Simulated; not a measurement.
# NRb, r2SCAN: a self-consistent calculation at fixed positions

Program: an electronic-structure code (development build), plane waves with its own PAW datasets. The cell is a known structure type with other elements put in, at an estimated volume. It was generated, and needn't be a real material.

## Input

Lengths are in Å, energies in eV and positions fractional. Keys for the starting density, mixing and convergence are left out.

```yaml
crystal:
  lattice:
    - [4.266027, 0.0, 0.0]
    - [0.0, 4.266027, 0.0]
    - [0.0, 0.0, 4.266027]
  atoms:
    - { symbol: "N", position: [0.5, 0.5, 0.5] }
    - { symbol: Rb, position: [0.0, 0.0, 0.0] }
kpoints:
  mp_grid: { grid: [4, 4, 4], shift: [0.0, 0.0, 0.0] }
magnetization:
  spin_polarized: false
scf:
  occupations: { method: tetrahedron }
  lower_state_search: "off"
hamiltonian:
  pseudopotentials: { kind: paw }
  xc: r2scan
basis:
  ecutwfc: 500
```

## Result

- Free energy: -3658.2917 eV per cell, -1829.1458 eV per atom (its zero depends on the PAW datasets)
- Valence electrons: 14
- k-points at the start of the run: 10
- Spin: not polarised

Electrons near each atom are the smooth valence density's integral over a sphere (radii in Å: N 1.02, Rb 1.40). The spheres may overlap, only waves up to 11 Å⁻¹ are summed, and the values aren't ionic charges.

| Atom | Electrons |
|---|---|
| N 1 | 4.20 |
| Rb 2 | 7.42 |

Long-wave Fourier components of the smooth valence density, as its integral over the cell times exp(-iG·r), in electrons:

| h k l | d, Å | Re | Im |
|---|---|---|---|
| 0 0 1 | 4.266 | 1.59 | 0.00 |
| 0 1 0 | 4.266 | 1.59 | 0.00 |
| 1 0 0 | 4.266 | 1.59 | 0.00 |
| 0 1 1 | 3.017 | 7.50 | 0.00 |
| 0 1 -1 | 3.017 | 7.50 | 0.00 |
| 1 0 1 | 3.017 | 7.50 | 0.00 |
| 1 0 -1 | 3.017 | 7.50 | 0.00 |
| 1 1 0 | 3.017 | 7.50 | 0.00 |
| 1 -1 0 | 3.017 | 7.50 | 0.00 |
| 1 1 1 | 2.463 | 0.52 | 0.00 |
| 1 1 -1 | 2.463 | 0.52 | 0.00 |
| 1 -1 1 | 2.463 | 0.52 | 0.00 |
| 1 -1 -1 | 2.463 | 0.52 | 0.00 |
| 0 0 2 | 2.133 | 4.32 | 0.00 |

This state isn't known to be the ground state.
